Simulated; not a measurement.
# F8S8Er8, a composed functional: a self-consistent calculation at fixed positions

Program: an electronic-structure code (development build), plane waves with its own PAW datasets. The cell is strained, with displaced atoms. It was generated, and needn't be a real material.

## Input

Lengths are in Å, energies in eV and positions fractional. Keys for the starting density, mixing and convergence are left out.

```yaml
crystal:
  lattice:
    - [7.251572, 0.18091, -0.018554]
    - [0.18091, 7.535781, 0.043738]
    - [3.608913, 0.130231, 6.726842]
  atoms:
    - { symbol: F, position: [0.380183, 0.120814, 0.003543] }
    - { symbol: F, position: [0.373651, 0.631598, 0.00805] }
    - { symbol: F, position: [0.875557, 0.132977, 0.004951] }
    - { symbol: F, position: [0.869318, 0.632298, 0.00494] }
    - { symbol: F, position: [0.14195, 0.366492, 0.990721] }
    - { symbol: F, position: [0.12175, 0.870958, 0.988105] }
    - { symbol: F, position: [0.63042, 0.379906, 0.998853] }
    - { symbol: F, position: [0.622578, 0.862018, 0.998689] }
    - { symbol: S, position: [0.309445, 0.132055, 0.642235] }
    - { symbol: S, position: [0.300947, 0.630417, 0.645368] }
    - { symbol: S, position: [0.803513, 0.122584, 0.654031] }
    - { symbol: S, position: [0.801301, 0.631291, 0.644402] }
    - { symbol: S, position: [0.209307, 0.372591, 0.347303] }
    - { symbol: S, position: [0.198312, 0.872047, 0.351981] }
    - { symbol: S, position: [0.709957, 0.373371, 0.350201] }
    - { symbol: S, position: [0.7011, 0.871242, 0.351248] }
    - { symbol: Er, position: [0.007208, 0.126843, 0.230832] }
    - { symbol: Er, position: [0.005258, 0.62016, 0.242333] }
    - { symbol: Er, position: [0.523275, 0.124558, 0.224942] }
    - { symbol: Er, position: [0.515646, 0.628227, 0.236134] }
    - { symbol: Er, position: [0.485069, 0.371137, 0.76668] }
    - { symbol: Er, position: [0.481109, 0.877845, 0.76885] }
    - { symbol: Er, position: [0.982571, 0.370507, 0.773014] }
    - { symbol: Er, position: [0.983794, 0.867015, 0.772587] }
kpoints:
  mp_grid: { grid: [3, 3, 3], shift: [0.5, 0.5, 0.5] }
magnetization:
  spin_polarized: false
scf:
  occupations: { method: fermi_dirac }
  lower_state_search: "off"
hamiltonian:
  pseudopotentials: { kind: paw }
  xc: { exchange: { pbe: 0.37, rpbe: 0.63 }, correlation: vwn5 }
basis:
  ecutwfc: 420
```

## Result

- Free energy: -111345.8778 eV per cell, -4639.4116 eV per atom (its zero depends on the PAW datasets)
- Energy extrapolated to zero smearing: -111343.7592 eV per cell
- Valence electrons: 280
- k-points at the start of the run: 14
- Spin: not polarised

Electrons near each atom are the smooth valence density's integral over a sphere (radii in Å: F 0.96, S 1.32, Er 1.40). The spheres may overlap, only waves up to 11 Å⁻¹ are summed, and the values aren't ionic charges.

| Atom | Electrons |
|---|---|
| F 1 | 6.78 |
| F 2 | 6.77 |
| F 3 | 6.80 |
| F 4 | 6.79 |
| F 5 | 6.79 |
| F 6 | 6.79 |
| F 7 | 6.78 |
| F 8 | 6.79 |
| S 9 | 5.51 |
| S 10 | 5.51 |
| S 11 | 5.51 |
| S 12 | 5.51 |
| S 13 | 5.49 |
| S 14 | 5.48 |
| S 15 | 5.55 |
| S 16 | 5.53 |
| Er 17 | 20.00 |
| Er 18 | 20.01 |
| Er 19 | 20.00 |
| Er 20 | 20.02 |
| Er 21 | 20.00 |
| Er 22 | 20.00 |
| Er 23 | 19.99 |
| Er 24 | 20.03 |

Long-wave Fourier components of the smooth valence density, as its integral over the cell times exp(-iG·r), in electrons:

| h k l | d, Å | Re | Im |
|---|---|---|---|
| 0 1 0 | 7.529 | 0.00 | 0.38 |
| 0 0 1 | 6.736 | 46.9 | -0.34 |
| 1 0 0 | 6.396 | -0.41 | 3.27 |
| 1 0 1 | 6.366 | 2.79 | 0.59 |
| 0 1 1 | 5.050 | 2.06 | -0.17 |
| 0 1 -1 | 4.990 | 1.62 | -2.54 |
| 1 1 1 | 4.982 | -1.11 | -1.21 |
| 1 1 0 | 4.967 | -0.99 | -0.45 |
| 1 -1 0 | 4.786 | -1.17 | -0.02 |
| 1 -1 1 | 4.749 | 3.06 | 0.51 |
| 1 0 -1 | 3.826 | -3.74 | 0.65 |
| 1 0 2 | 3.808 | 0.36 | 2.82 |
| 0 2 0 | 3.764 | -6.93 | -0.13 |
| 2 0 1 | 3.623 | -8.41 | 0.05 |

This state isn't known to be the ground state.
